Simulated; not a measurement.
# LiSn2In2, PBE: a self-consistent calculation at fixed positions

Program: an electronic-structure code (development build), plane waves with its own PAW datasets. The cell is a crystal's, with a point defect. It was generated, and needn't be a real material.

## Input

Lengths are in Å, energies in eV and positions fractional. Keys for the starting density, mixing and convergence are left out.

```yaml
crystal:
  lattice:
    - [-6.561546, 3.421724, 3.332074]
    - [3.282319, 0.000862, 3.334304]
    - [3.262053, 3.363157, 0.021127]
  atoms:
    - { symbol: Li, position: [0.757822, 0.238364, 0.199442] }
    - { symbol: Sn, position: [0.026113, 0.962006, 0.080808] }
    - { symbol: Sn, position: [0.523452, 0.499264, 0.51637] }
    - { symbol: In, position: [0.130494, 0.352848, 0.367919] }
    - { symbol: In, position: [0.635908, 0.880766, 0.889755] }
kpoints:
  mp_grid: { grid: [3, 5, 5], shift: [0.0, 0.5, 0.0] }
magnetization:
  spin_polarized: false
scf:
  occupations: { method: fermi_dirac }
  lower_state_search: "off"
hamiltonian:
  pseudopotentials: { kind: paw }
  xc: pbe
basis:
  ecutwfc: 420
```

## Result

- Free energy: -23448.7107 eV per cell, -4689.7421 eV per atom (its zero depends on the PAW datasets)
- Energy extrapolated to zero smearing: -23448.6766 eV per cell
- Valence electrons: 57
- k-points at the start of the run: 38
- Spin: not polarised

Electrons near each atom are the smooth valence density's integral over a sphere (radii in Å: Li 1.40, Sn 1.40, In 1.40). The spheres may overlap, only waves up to 11 Å⁻¹ are summed, and the values aren't ionic charges.

| Atom | Electrons |
|---|---|
| Li 1 | 2.63 |
| Sn 2 | 12.29 |
| Sn 3 | 12.25 |
| In 4 | 11.53 |
| In 5 | 11.56 |

Long-wave Fourier components of the smooth valence density, as its integral over the cell times exp(-iG·r), in electrons:

| h k l | d, Å | Re | Im |
|---|---|---|---|
| 1 0 0 | 7.719 | 0.40 | 2.71 |
| 0 0 1 | 4.035 | 0.36 | -6.77 |
| 0 1 0 | 4.011 | 1.10 | -0.86 |
| 1 -1 -1 | 3.966 | -2.61 | 1.62 |
| 2 0 0 | 3.859 | 14.7 | -23.9 |
| 0 1 1 | 3.846 | 16.8 | 13.6 |
| 1 -1 0 | 3.845 | 18.5 | 12.9 |
| 1 0 -1 | 3.814 | 17.5 | 21.7 |
| 1 0 1 | 3.377 | 1.03 | -5.99 |
| 1 1 0 | 3.328 | 3.16 | -0.53 |
| 2 -1 -1 | 3.276 | 2.99 | -1.05 |
| 1 1 1 | 3.084 | -1.76 | -1.22 |
| 2 -1 0 | 3.062 | -0.79 | -4.45 |
| 2 0 -1 | 3.020 | -0.39 | 0.99 |

This state isn't known to be the ground state.
